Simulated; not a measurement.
# RhLiO2, PBE with spin-orbit coupling: a self-consistent calculation at fixed positions

Program: an electronic-structure code (development build), plane waves with its own PAW datasets. The cell is strained, with displaced atoms. It was generated, and needn't be a real material.

## Input

Lengths are in Å, energies in eV and positions fractional. Keys for the starting density, mixing and convergence are left out.

```yaml
crystal:
  lattice:
    - [2.996421, 0.000432, 0.000177]
    - [-1.497836, 2.597213, -0.001084]
    - [-1.497806, 0.863779, 4.732827]
  atoms:
    - { symbol: Rh, position: [0.909422, 0.947507, 0.037776], spin: 1, spin_axis: [-0.29726, 0.17143, 0.93928] }
    - { symbol: Li, position: [0.506938, 0.517567, 0.480599] }
    - { symbol: O, position: [0.264831, 0.733552, 0.775093] }
    - { symbol: O, position: [0.75958, 0.26612, 0.217764] }
kpoints:
  mp_grid: { grid: [7, 7, 4], shift: [0.0, 0.5, 0.5] }
magnetization:
  noncollinear: true
  spin_orbit: true
scf:
  occupations: { method: fermi_dirac }
hamiltonian:
  pseudopotentials: { kind: paw_fr }
  xc: pbe
basis:
  ecutwfc: 420
```

## Result

- Free energy: -7742.2456 eV per cell, -1935.5614 eV per atom (its zero depends on the PAW datasets)
- Energy extrapolated to zero smearing: -7742.2419 eV per cell
- Valence electrons: 32
- k-points at the start of the run: 196
- Spin: spinor wavefunctions, with every site's spin moment under 0.01 μB

Electrons near each atom are the smooth valence density's integral over a sphere (radii in Å: Rh 1.40, Li 1.40, O 0.95). The spheres may overlap, only waves up to 11 Å⁻¹ are summed, and the values aren't ionic charges.

| Atom | Electrons |
|---|---|
| Rh 1 | 17.36 |
| Li 2 | 3.20 |
| O 3 | 5.68 |
| O 4 | 5.93 |

Long-wave Fourier components of the smooth valence density, as the integral over the cell of the density times exp(-iG·r), in electrons:

| h k l | d, Å | Re | Im |
|---|---|---|---|
| 0 0 1 | 4.733 | 13.0 | -3.42 |
| 0 1 0 | 2.555 | 6.23 | 3.16 |
| 1 0 0 | 2.554 | 5.86 | 4.95 |
| 1 -1 -1 | 2.553 | 6.01 | 4.33 |
| 0 1 1 | 2.439 | 2.88 | 0.66 |
| 1 0 -1 | 2.438 | 0.13 | 6.73 |
| 1 -1 0 | 2.438 | 2.70 | 2.80 |
| 0 0 2 | 2.367 | 2.13 | -3.78 |
| 0 1 -1 | 2.097 | 13.7 | 3.39 |
| 1 0 1 | 2.095 | 14.6 | 2.09 |
| 1 -1 -2 | 2.095 | 13.1 | 3.70 |
| 1 0 -2 | 1.916 | -0.13 | 5.99 |
| 1 -1 1 | 1.916 | 3.30 | -0.14 |
| 0 1 2 | 1.916 | 3.47 | -1.16 |

This state isn't known to be the ground state.
